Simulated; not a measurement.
# Si8Zr2H4, a composed functional: a self-consistent calculation at fixed positions

Program: an electronic-structure code (development build), plane waves with its own PAW datasets. The cell is a stack of two films. It was generated, and needn't be a real material.

## Input

Lengths are in Å, energies in eV and positions fractional. Keys for the starting density, mixing and convergence are left out.

```yaml
crystal:
  lattice:
    - [7.247243, 0.003951, -0.01601]
    - [-1.027535, -3.588647, -0.042705]
    - [-0.022247, 0.122371, 9.606416]
  atoms:
    - { symbol: Si, position: [0.972909, 0.378306, 0.285981] }
    - { symbol: Si, position: [0.768515, 0.272495, 0.110796] }
    - { symbol: Zr, position: [0.653202, 0.712928, 0.285532] }
    - { symbol: Zr, position: [0.075774, 0.965761, 0.097146] }
    - { symbol: Si, position: [0.346995, 0.03959, 0.307133] }
    - { symbol: Si, position: [0.366659, 0.586647, 0.107271] }
    - { symbol: Si, position: [0.066719, 0.187725, 0.656177] }
    - { symbol: Si, position: [0.352015, 0.789836, 0.915777] }
    - { symbol: Si, position: [0.762274, 0.031593, 0.532489] }
    - { symbol: Si, position: [0.04927, 0.664711, 0.784699] }
    - { symbol: H, position: [0.239976, 0.247874, 0.576697] }
    - { symbol: H, position: [0.522382, 0.856214, 0.84864] }
    - { symbol: H, position: [0.576126, 0.929415, 0.576851] }
    - { symbol: H, position: [0.843733, 0.569862, 0.859793] }
kpoints:
  mp_grid: { grid: [3, 5, 2], shift: [0.0, 0.5, 0.0] }
magnetization:
  spin_polarized: false
scf:
  occupations: { method: methfessel_paxton, width: 0.0286 }
  lower_state_search: "off"
hamiltonian:
  pseudopotentials: { kind: paw }
  xc: { exchange: { b88: 0.67, rpw86: 0.33 }, correlation: pbe }
basis:
  ecutwfc: 420
```

## Result

- Free energy: -13604.4239 eV per cell, -971.7446 eV per atom (its zero depends on the PAW datasets)
- Energy extrapolated to zero smearing: -13604.4240 eV per cell
- Valence electrons: 60
- k-points at the start of the run: 16
- Spin: not polarised

Electrons near each atom are the smooth valence density's integral over a sphere (radii in Å: Si 1.40, Zr 1.40, H 0.66). The spheres may overlap, only waves up to 11 Å⁻¹ are summed, and the values aren't ionic charges.

| Atom | Electrons |
|---|---|
| Si 1 | 3.45 |
| Si 2 | 3.54 |
| Zr 3 | 10.20 |
| Zr 4 | 10.16 |
| Si 5 | 3.12 |
| Si 6 | 3.78 |
| Si 7 | 3.84 |
| Si 8 | 3.89 |
| Si 9 | 3.50 |
| Si 10 | 3.72 |
| H 11 | 0.73 |
| H 12 | 0.78 |
| H 13 | 0.77 |
| H 14 | 0.64 |

Long-wave Fourier components of the smooth valence density, as its integral over the cell times exp(-iG·r), in electrons:

| h k l | d, Å | Re | Im |
|---|---|---|---|
| 0 0 1 | 9.604 | 7.94 | -17.2 |
| 1 0 0 | 6.966 | 5.86 | 1.28 |
| 1 0 -1 | 5.669 | -1.05 | -10.8 |
| 1 0 1 | 5.609 | 10.6 | -3.94 |
| 0 0 2 | 4.802 | -7.26 | -6.65 |
| 1 0 -2 | 3.975 | 6.33 | 4.31 |
| 1 0 2 | 3.933 | -2.10 | -13.5 |
| 1 -1 0 | 3.622 | 6.90 | 2.08 |
| 0 1 0 | 3.587 | 6.32 | 7.84 |
| 2 0 0 | 3.483 | 1.28 | -8.83 |
| 1 -1 1 | 3.411 | -0.35 | -12.8 |
| 0 1 -1 | 3.389 | -2.23 | 4.30 |
| 1 -1 -1 | 3.367 | 0.28 | 2.92 |
| 0 1 1 | 3.333 | 6.11 | 1.65 |

This state isn't known to be the ground state.
